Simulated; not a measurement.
# PCu, PBE: a self-consistent calculation at fixed positions

Program: an electronic-structure code (development build), plane waves with its own PAW datasets. The cell is a known structure type with other elements put in, at an estimated volume. It was generated, and needn't be a real material.

## Input

Lengths are in Å, energies in eV and positions fractional. Keys for the starting density, mixing and convergence are left out.

```yaml
crystal:
  lattice:
    - [0.0, 2.499304, 2.499304]
    - [2.499304, 0.0, 2.499304]
    - [2.499304, 2.499304, 0.0]
  atoms:
    - { symbol: P, position: [0.5, 0.5, 0.5] }
    - { symbol: Cu, position: [0.0, 0.0, 0.0] }
kpoints:
  mp_grid: { grid: [6, 6, 6], shift: [0.0, 0.0, 0.0] }
magnetization:
  spin_polarized: false
scf:
  occupations: { method: fermi_dirac, width: 0.1384 }
  lower_state_search: "off"
hamiltonian:
  pseudopotentials: { kind: paw }
  xc: pbe
basis:
  ecutwfc: 420
```

## Result

- Free energy: -7380.4102 eV per cell, -3690.2051 eV per atom (its zero depends on the PAW datasets)
- Energy extrapolated to zero smearing: -7380.3774 eV per cell
- Valence electrons: 24
- k-points at the start of the run: 16
- Spin: not polarised

Electrons near each atom are the smooth valence density's integral over a sphere (radii in Å: P 1.39, Cu 1.40). The spheres may overlap, only waves up to 11 Å⁻¹ are summed, and the values aren't ionic charges.

| Atom | Electrons |
|---|---|
| P 1 | 4.38 |
| Cu 2 | 18.63 |

Long-wave Fourier components of the smooth valence density, as its integral over the cell times exp(-iG·r), in electrons:

| h k l | d, Å | Re | Im |
|---|---|---|---|
| 0 0 1 | 2.886 | 12.7 | 0.00 |
| 0 1 0 | 2.886 | 12.7 | 0.00 |
| 1 0 0 | 2.886 | 12.7 | 0.00 |
| 1 1 1 | 2.886 | 12.7 | 0.00 |
| 0 1 1 | 2.499 | 14.2 | 0.00 |
| 1 0 1 | 2.499 | 14.2 | 0.00 |
| 1 1 0 | 2.499 | 14.2 | 0.00 |
| 0 1 -1 | 1.767 | 10.2 | 0.00 |
| 1 0 -1 | 1.767 | 10.2 | 0.00 |
| 1 1 2 | 1.767 | 10.2 | 0.00 |
| 1 2 1 | 1.767 | 10.2 | 0.00 |
| 1 -1 0 | 1.767 | 10.2 | 0.00 |
| 2 1 1 | 1.767 | 10.2 | 0.00 |
| 0 1 2 | 1.507 | 8.81 | 0.00 |

This state isn't known to be the ground state.
